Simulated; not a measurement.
# Cl2Ag5S4P, PBE: a self-consistent calculation at fixed positions

Program: an electronic-structure code (development build), plane waves with its own PAW datasets. The cell matches entry 1509917 of the Crystallography Open Database, at 1.013 times its volume per atom.

## Input

Lengths are in Å, energies in eV and positions fractional. Keys for the starting density, mixing and convergence are left out.

```yaml
crystal:
  lattice:
    - [-7.44191, 0.0, 0.0]
    - [0.0, 0.0, 6.285797]
    - [0.0, 5.596248, 3.142899]
  atoms:
    - { symbol: Cl, position: [0.5, 0.29, 0.6536] }
    - { symbol: Cl, position: [0.5, 0.9436, 0.3464] }
    - { symbol: Ag, position: [0.7792, 0.68167, 0.38202] }
    - { symbol: Ag, position: [0.2208, 0.06369, 0.61798] }
    - { symbol: Ag, position: [0.2208, 0.68167, 0.38202] }
    - { symbol: Ag, position: [0.7792, 0.06369, 0.61798] }
    - { symbol: S, position: [0.0, 0.11184, 0.29612] }
    - { symbol: S, position: [0.0, 0.40796, 0.70388] }
    - { symbol: Ag, position: [0.5, 0.40207, 0.0] }
    - { symbol: S, position: [0.7723, 0.6499, 0.0] }
    - { symbol: S, position: [0.2277, 0.6499, 0.0] }
    - { symbol: P, position: [0.0, 0.4602, 0.0] }
kpoints:
  mp_grid: { grid: [3, 4, 3], shift: [0.5, 0.5, 0.5] }
magnetization:
  spin_polarized: false
scf:
  occupations: { method: fermi_dirac }
  lower_state_search: "off"
hamiltonian:
  pseudopotentials: { kind: paw }
  xc: pbe
basis:
  ecutwfc: 420
```

## Result

- Free energy: -44479.0736 eV per cell, -3706.5895 eV per atom (its zero depends on the PAW datasets)
- Energy extrapolated to zero smearing: -44479.0736 eV per cell
- Valence electrons: 138
- k-points at the start of the run: 12
- Spin: not polarised

Electrons near each atom are the smooth valence density's integral over a sphere (radii in Å: Cl 1.28, Ag 1.40, S 1.32, P 1.39). The spheres may overlap, only waves up to 11 Å⁻¹ are summed, and the values aren't ionic charges.

| Atom | Electrons |
|---|---|
| Cl 1 | 6.21 |
| Cl 2 | 6.22 |
| Ag 3 | 17.96 |
| Ag 4 | 17.96 |
| Ag 5 | 17.96 |
| Ag 6 | 17.96 |
| S 7 | 5.45 |
| S 8 | 5.45 |
| Ag 9 | 17.96 |
| S 10 | 5.48 |
| S 11 | 5.48 |
| P 12 | 5.41 |

Long-wave Fourier components of the smooth valence density, as its integral over the cell times exp(-iG·r), in electrons:

| h k l | d, Å | Re | Im |
|---|---|---|---|
| 1 0 0 | 7.442 | -1.26 | 0.00 |
| 0 0 1 | 5.596 | -28.8 | 0.00 |
| 0 1 1 | 5.481 | -2.10 | 5.18 |
| 0 1 0 | 5.481 | -2.10 | 5.18 |
| 1 0 1 | 4.473 | -16.3 | 0.00 |
| 1 0 -1 | 4.473 | -16.3 | 0.00 |
| 1 1 1 | 4.413 | 8.21 | 10.4 |
| 1 -1 -1 | 4.413 | 8.21 | -10.4 |
| 1 1 0 | 4.413 | 8.21 | 10.4 |
| 1 -1 0 | 4.413 | 8.21 | -10.4 |
| 2 0 0 | 3.721 | -27.7 | 0.00 |
| 0 1 2 | 3.208 | -54.3 | -27.0 |
| 0 1 -1 | 3.208 | -54.3 | -27.0 |
| 0 2 1 | 3.143 | -2.03 | 53.3 |

This state isn't known to be the ground state.
